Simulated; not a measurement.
# Rh2LuSi2, PBE: a self-consistent calculation at fixed positions

Program: an electronic-structure code (development build), plane waves with its own PAW datasets. The cell matches entry 1537999 of the Crystallography Open Database, at 0.979 times its volume per atom.

## Input

Lengths are in Å, energies in eV and positions fractional. Keys for the starting density, mixing and convergence are left out.

```yaml
crystal:
  lattice:
    - [0.0, 3.971942, 0.0]
    - [3.971942, 0.0, 0.0]
    - [1.985971, 1.985971, -4.900383]
  atoms:
    - { symbol: Rh, position: [0.75, 0.25, 0.5] }
    - { symbol: Rh, position: [0.25, 0.75, 0.5] }
    - { symbol: Lu, position: [0.0, 0.0, 0.0] }
    - { symbol: Si, position: [0.362, 0.362, 0.276] }
    - { symbol: Si, position: [0.638, 0.638, 0.724] }
kpoints:
  mp_grid: { grid: [5, 5, 4], shift: [0.5, 0.5, 0.5] }
magnetization:
  spin_polarized: false
scf:
  occupations: { method: fermi_dirac }
  lower_state_search: "off"
hamiltonian:
  pseudopotentials: { kind: paw }
  xc: pbe
basis:
  ecutwfc: 420
```

## Result

- Free energy: -28814.3968 eV per cell, -5762.8794 eV per atom (its zero depends on the PAW datasets)
- Energy extrapolated to zero smearing: -28814.3524 eV per cell
- Valence electrons: 67
- k-points at the start of the run: 30
- Spin: not polarised

Electrons near each atom are the smooth valence density's integral over a sphere (radii in Å: Rh 1.40, Lu 1.40, Si 1.40). The spheres may overlap, only waves up to 11 Å⁻¹ are summed, and the values aren't ionic charges.

| Atom | Electrons |
|---|---|
| Rh 1 | 16.92 |
| Rh 2 | 16.92 |
| Lu 3 | 22.83 |
| Si 4 | 4.28 |
| Si 5 | 4.28 |

Long-wave Fourier components of the smooth valence density, as its integral over the cell times exp(-iG·r), in electrons:

| h k l | d, Å | Re | Im |
|---|---|---|---|
| 0 0 1 | 4.900 | -7.90 | 0.00 |
| 0 1 0 | 3.681 | 16.8 | 0.00 |
| 1 0 0 | 3.681 | 16.8 | 0.00 |
| 0 1 1 | 3.681 | 16.8 | 0.00 |
| 1 0 1 | 3.681 | 16.8 | 0.00 |
| 1 1 1 | 2.809 | -2.05 | 0.00 |
| 1 -1 0 | 2.809 | -2.05 | 0.00 |
| 0 1 -1 | 2.523 | 16.3 | 0.00 |
| 1 0 -1 | 2.523 | 16.3 | 0.00 |
| 0 1 2 | 2.523 | 16.3 | 0.00 |
| 1 0 2 | 2.523 | 16.3 | 0.00 |
| 0 0 2 | 2.450 | 31.4 | 0.00 |
| 1 1 0 | 2.437 | 32.1 | 0.00 |
| 1 1 2 | 2.437 | 32.1 | 0.00 |

This state isn't known to be the ground state.
